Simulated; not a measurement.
# Nb3Ge6, ωPBEh: a self-consistent calculation at fixed positions

Program: an electronic-structure code (development build), plane waves with its own PAW datasets. The cell is a known structure type with other elements put in, then strained and with its atoms displaced. It was generated, and needn't be a real material.

## Input

Lengths are in Å, energies in eV and positions fractional. Keys for the starting density, mixing and convergence are left out.

```yaml
crystal:
  lattice:
    - [2.478021, 4.274595, 0.004649]
    - [-2.49472, 4.284236, -0.017218]
    - [0.030047, -0.009972, 6.871022]
  atoms:
    - { symbol: Nb, position: [0.454859, 0.5453, 0.467357] }
    - { symbol: Nb, position: [0.491917, 0.069488, 0.843918] }
    - { symbol: Nb, position: [0.969934, 0.564903, 0.172619] }
    - { symbol: Ge, position: [0.206959, 0.198755, 0.465915] }
    - { symbol: Ge, position: [0.848525, 0.337108, 0.768148] }
    - { symbol: Ge, position: [0.745257, 0.074794, 0.174008] }
    - { symbol: Ge, position: [0.869688, 0.837001, 0.501773] }
    - { symbol: Ge, position: [0.218662, 0.649726, 0.812393] }
    - { symbol: Ge, position: [0.287462, 0.839065, 0.132846] }
kpoints:
  mp_grid: { grid: [3, 3, 2], shift: [0, 0, 0] }
magnetization:
  spin_polarized: false
scf:
  occupations: { method: fermi_dirac, width: 0.1 }
hamiltonian:
  pseudopotentials: { kind: paw }
  xc: wpbeh
basis:
  ecutwfc: 420
```

## Result

The hybrid ran on the mesh above. Its free energy and density were then corrected to a 4×4×3 mesh, by adding the change that a PBE run showed between the two meshes.

- Free energy: -39432.2915 eV per cell, -4381.3657 eV per atom (its zero depends on the PAW datasets)
- Valence electrons: 123
- k-points at the start of the run: 10
- Spin: not polarised

Electrons near each atom are the smooth valence density's integral over a sphere (radii in Å: Nb 1.40, Ge 1.40). The spheres may overlap, only waves up to 11 Å⁻¹ are summed, and the values aren't ionic charges.

| Atom | Electrons |
|---|---|
| Nb 1 | 11.58 |
| Nb 2 | 11.41 |
| Nb 3 | 11.69 |
| Ge 4 | 13.22 |
| Ge 5 | 13.05 |
| Ge 6 | 13.61 |
| Ge 7 | 13.31 |
| Ge 8 | 13.30 |
| Ge 9 | 13.35 |

Long-wave Fourier components of the smooth valence density, as the integral over the cell of the density times exp(-iG·r), in electrons:

| h k l | d, Å | Re | Im |
|---|---|---|---|
| 0 0 1 | 6.871 | -3.97 | -1.84 |
| 0 1 0 | 4.307 | 4.15 | 5.29 |
| 1 0 0 | 4.292 | 7.64 | -5.60 |
| 1 1 0 | 4.279 | 4.27 | 10.2 |
| 0 1 -1 | 3.664 | -2.87 | 14.4 |
| 1 0 1 | 3.650 | -1.69 | -2.69 |
| 1 1 -1 | 3.637 | 2.82 | -2.89 |
| 0 1 1 | 3.634 | 12.2 | -6.04 |
| 1 0 -1 | 3.630 | -5.32 | 2.58 |
| 1 1 1 | 3.628 | 8.99 | 1.57 |
| 0 0 2 | 3.435 | -4.89 | -1.15 |
| 0 1 -2 | 2.698 | -1.90 | 13.0 |
| 1 0 2 | 2.690 | 4.94 | -15.5 |
| 1 1 -2 | 2.683 | -7.91 | 7.16 |

This state isn't known to be the ground state.
